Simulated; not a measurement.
# N, PBEsol: a self-consistent calculation at fixed positions

Program: an electronic-structure code (development build), plane waves with its own PAW datasets. The system is an isolated atom, molecule or cluster in a periodic box.

## Input

Lengths are in Å, energies in eV and positions fractional. Keys for the starting density, mixing and convergence are left out.

```yaml
crystal:
  lattice:
    - [10.982568, 0.0, 0.0]
    - [0.0, 10.982568, 0.0]
    - [0.0, 0.0, 10.982568]
  atoms:
    - { symbol: "N", position: [0.5, 0.5, 0.5], spin: 3.0 }
kpoints:
  mp_grid: { grid: [1, 1, 1], shift: [0.0, 0.0, 0.0] }
magnetization:
  spin_polarized: true
scf:
  occupations: { method: cold, width: 0.1661 }
hamiltonian:
  pseudopotentials: { kind: paw }
  xc: pbesol
basis:
  ecutwfc: 420
```

## Result

- Free energy: -373.0335 eV per cell, -373.0335 eV per atom (its zero depends on the PAW datasets)
- Energy extrapolated to zero smearing: -373.0335 eV per cell
- Valence electrons: 5
- k-points at the start of the run: 1
- Spin: collinear
- Total spin moment of the cell: about 3.0 μB

Electrons near each atom are the smooth valence density's integral over a sphere (radii in Å: N 1.02). The spheres may overlap, only waves up to 11 Å⁻¹ are summed, and the values aren't ionic charges. The spin moments are the program's own, from other spheres that don't overlap.

| Atom | Electrons | Spin moment, μB |
|---|---|---|
| N 1 | 4.03 | 3.00 |

Long-wave Fourier components of the smooth valence density, as its integral over the cell times exp(-iG·r), in electrons:

| h k l | d, Å | Re | Im |
|---|---|---|---|
| 0 0 1 | 10.983 | -4.81 | 0.00 |
| 0 1 0 | 10.983 | -4.81 | 0.00 |
| 1 0 0 | 10.983 | -4.81 | 0.00 |
| 0 1 1 | 7.766 | 4.64 | 0.00 |
| 0 1 -1 | 7.766 | 4.64 | 0.00 |
| 1 0 1 | 7.766 | 4.64 | 0.00 |
| 1 0 -1 | 7.766 | 4.64 | 0.00 |
| 1 1 0 | 7.766 | 4.64 | 0.00 |
| 1 -1 0 | 7.766 | 4.64 | 0.00 |
| 1 1 1 | 6.341 | -4.47 | 0.00 |
| 1 1 -1 | 6.341 | -4.47 | 0.00 |
| 1 -1 1 | 6.341 | -4.47 | 0.00 |
| 1 -1 -1 | 6.341 | -4.47 | 0.00 |
| 0 0 2 | 5.491 | 4.32 | 0.00 |

This state isn't known to be the ground state.
